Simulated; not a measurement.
# Mo12Te16, r2SCAN: a self-consistent calculation at fixed positions

Program: an electronic-structure code (development build), plane waves with its own PAW datasets. The cell is disordered. It was generated, and needn't be a real material.

## Input

Lengths are in Å, energies in eV and positions fractional. Keys for the starting density, mixing and convergence are left out.

```yaml
crystal:
  lattice:
    - [8.754088, 0.075006, 1.673349]
    - [-1.148, 8.715122, 0.552296]
    - [-0.454761, -1.566404, 9.407301]
  atoms:
    - { symbol: Mo, position: [0.552742, 0.483688, 0.526382] }
    - { symbol: Mo, position: [0.525565, 0.760667, 0.228164] }
    - { symbol: Mo, position: [0.774184, 0.412217, 0.250325] }
    - { symbol: Mo, position: [0.790981, 0.765617, 0.409934] }
    - { symbol: Mo, position: [0.460669, 0.19377, 0.295034] }
    - { symbol: Mo, position: [0.80556, 0.91485, 0.79879] }
    - { symbol: Mo, position: [0.530512, 0.671776, 0.875298] }
    - { symbol: Mo, position: [0.072561, 0.711428, 0.552102] }
    - { symbol: Mo, position: [0.401896, 0.968348, 0.032631] }
    - { symbol: Mo, position: [0.938803, 0.257054, 0.787625] }
    - { symbol: Mo, position: [0.233841, 0.471931, 0.711136] }
    - { symbol: Mo, position: [0.255376, 0.459899, 0.380659] }
    - { symbol: Te, position: [0.1271, 0.10411, 0.962563] }
    - { symbol: Te, position: [0.446895, 0.441676, 0.095538] }
    - { symbol: Te, position: [0.662122, 0.21525, 0.003056] }
    - { symbol: Te, position: [0.493578, 0.323837, 0.798068] }
    - { symbol: Te, position: [0.065925, 0.18077, 0.268497] }
    - { symbol: Te, position: [0.832484, 0.003334, 0.118005] }
    - { symbol: Te, position: [0.738205, 0.118138, 0.410588] }
    - { symbol: Te, position: [0.848907, 0.577808, 0.787133] }
    - { symbol: Te, position: [0.273373, 0.814476, 0.776711] }
    - { symbol: Te, position: [0.271691, 0.110953, 0.663804] }
    - { symbol: Te, position: [0.231432, 0.912691, 0.322435] }
    - { symbol: Te, position: [0.993559, 0.031081, 0.53308] }
    - { symbol: Te, position: [0.891009, 0.682617, 0.080323] }
    - { symbol: Te, position: [0.080776, 0.427521, 0.035161] }
    - { symbol: Te, position: [0.928222, 0.387527, 0.508607] }
    - { symbol: Te, position: [0.493645, 0.901474, 0.531662] }
kpoints:
  mp_grid: { grid: [2, 2, 2], shift: [0.5, 0.0, 0.5] }
magnetization:
  spin_polarized: false
scf:
  occupations: { method: fermi_dirac }
  lower_state_search: "off"
hamiltonian:
  pseudopotentials: { kind: paw }
  xc: r2scan
basis:
  ecutwfc: 500
```

## Result

- Free energy: -171491.2855 eV per cell, -6124.6888 eV per atom (its zero depends on the PAW datasets)
- Energy extrapolated to zero smearing: -171490.6746 eV per cell
- Valence electrons: 424
- k-points at the start of the run: 4
- Spin: not polarised

Electrons near each atom are the smooth valence density's integral over a sphere (radii in Å: Mo 1.40, Te 1.40). The spheres may overlap, only waves up to 11 Å⁻¹ are summed, and the values aren't ionic charges.

| Atom | Electrons |
|---|---|
| Mo 1 | 12.07 |
| Mo 2 | 12.13 |
| Mo 3 | 12.22 |
| Mo 4 | 12.16 |
| Mo 5 | 12.19 |
| Mo 6 | 12.14 |
| Mo 7 | 12.17 |
| Mo 8 | 12.26 |
| Mo 9 | 12.21 |
| Mo 10 | 12.31 |
| Mo 11 | 12.17 |
| Mo 12 | 12.17 |
| Te 13 | 14.15 |
| Te 14 | 14.11 |
| Te 15 | 14.14 |
| Te 16 | 14.13 |
| Te 17 | 14.18 |
| Te 18 | 14.13 |
| Te 19 | 14.18 |
| Te 20 | 14.06 |
| Te 21 | 14.12 |
| Te 22 | 14.12 |
| Te 23 | 14.10 |
| Te 24 | 14.21 |
| Te 25 | 14.06 |
| Te 26 | 14.07 |
| Te 27 | 14.11 |
| Te 28 | 14.05 |

Long-wave Fourier components of the smooth valence density, as its integral over the cell times exp(-iG·r), in electrons:

| h k l | d, Å | Re | Im |
|---|---|---|---|
| 0 0 1 | 9.427 | -3.79 | -2.59 |
| 1 0 0 | 8.788 | 10.8 | 3.72 |
| 0 1 0 | 8.728 | 10.6 | -23.6 |
| 1 0 1 | 6.882 | 6.64 | 14.9 |
| 0 1 -1 | 6.679 | 4.05 | 3.57 |
| 1 -1 0 | 6.514 | 11.0 | 3.71 |
| 0 1 1 | 6.161 | -17.8 | -23.2 |
| 1 0 -1 | 6.053 | -29.7 | 1.33 |
| 1 1 0 | 5.914 | 1.76 | -19.4 |
| 1 -1 1 | 5.796 | 17.1 | -1.88 |
| 1 1 1 | 5.082 | -3.75 | 1.44 |
| 1 -1 -1 | 5.008 | 1.36 | -1.58 |
| 1 1 -1 | 4.941 | -8.06 | 1.24 |
| 0 0 2 | 4.713 | 5.05 | 9.44 |

This state isn't known to be the ground state.
